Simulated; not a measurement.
# S4Ba2Rh2, PBE: a self-consistent calculation at fixed positions

Program: an electronic-structure code (development build), plane waves with its own PAW datasets. The cell is a known structure type with other elements put in, then strained and with its atoms displaced. It was generated, and needn't be a real material.

## Input

Lengths are in Å, energies in eV and positions fractional. Keys for the starting density, mixing and convergence are left out.

```yaml
crystal:
  lattice:
    - [4.290354, 0.007104, -0.001217]
    - [0.007104, 4.298121, -0.007199]
    - [-0.002442, -0.014452, 8.634115]
  atoms:
    - { symbol: S, position: [0.761476, 0.250009, 0.502875] }
    - { symbol: S, position: [0.250549, 0.747115, 0.499836] }
    - { symbol: S, position: [0.270674, 0.248822, 0.160391] }
    - { symbol: S, position: [0.734764, 0.750653, 0.849375] }
    - { symbol: Ba, position: [0.248239, 0.253149, 0.798734] }
    - { symbol: Ba, position: [0.742605, 0.757302, 0.190941] }
    - { symbol: Rh, position: [0.24619, 0.258458, 0.410407] }
    - { symbol: Rh, position: [0.73295, 0.758923, 0.584107] }
kpoints:
  mp_grid: { grid: [4, 4, 2], shift: [0.5, 0.0, 0.0] }
magnetization:
  spin_polarized: false
scf:
  occupations: { method: fermi_dirac }
  lower_state_search: "off"
hamiltonian:
  pseudopotentials: { kind: paw }
  xc: pbe
basis:
  ecutwfc: 420
```

## Result

- Free energy: -28321.0458 eV per cell, -3540.1307 eV per atom (its zero depends on the PAW datasets)
- Energy extrapolated to zero smearing: -28320.9834 eV per cell
- Valence electrons: 78
- k-points at the start of the run: 16
- Spin: not polarised

Electrons near each atom are the smooth valence density's integral over a sphere (radii in Å: S 1.32, Ba 1.40, Rh 1.40). The spheres may overlap, only waves up to 11 Å⁻¹ are summed, and the values aren't ionic charges.

| Atom | Electrons |
|---|---|
| S 1 | 5.88 |
| S 2 | 5.89 |
| S 3 | 5.62 |
| S 4 | 5.51 |
| Ba 5 | 7.44 |
| Ba 6 | 7.46 |
| Rh 7 | 16.94 |
| Rh 8 | 16.90 |

Long-wave Fourier components of the smooth valence density, as its integral over the cell times exp(-iG·r), in electrons:

| h k l | d, Å | Re | Im |
|---|---|---|---|
| 0 0 1 | 8.634 | -26.3 | -0.37 |
| 0 0 2 | 4.317 | 8.43 | -0.09 |
| 0 1 0 | 4.298 | 0.17 | 0.01 |
| 1 0 0 | 4.290 | -1.97 | -0.04 |
| 0 1 -1 | 3.853 | 9.93 | -0.13 |
| 1 0 -1 | 3.843 | 9.97 | 0.80 |
| 0 1 1 | 3.843 | -9.72 | 0.67 |
| 1 0 1 | 3.841 | -9.73 | -0.11 |
| 0 1 -2 | 3.051 | -18.4 | 2.50 |
| 1 0 -2 | 3.044 | -18.4 | -0.23 |
| 1 0 2 | 3.042 | 18.5 | 2.68 |
| 1 1 0 | 3.042 | -28.8 | -0.28 |
| 0 1 2 | 3.041 | 18.2 | 0.05 |
| 1 -1 0 | 3.031 | 28.5 | 3.19 |

This state isn't known to be the ground state.
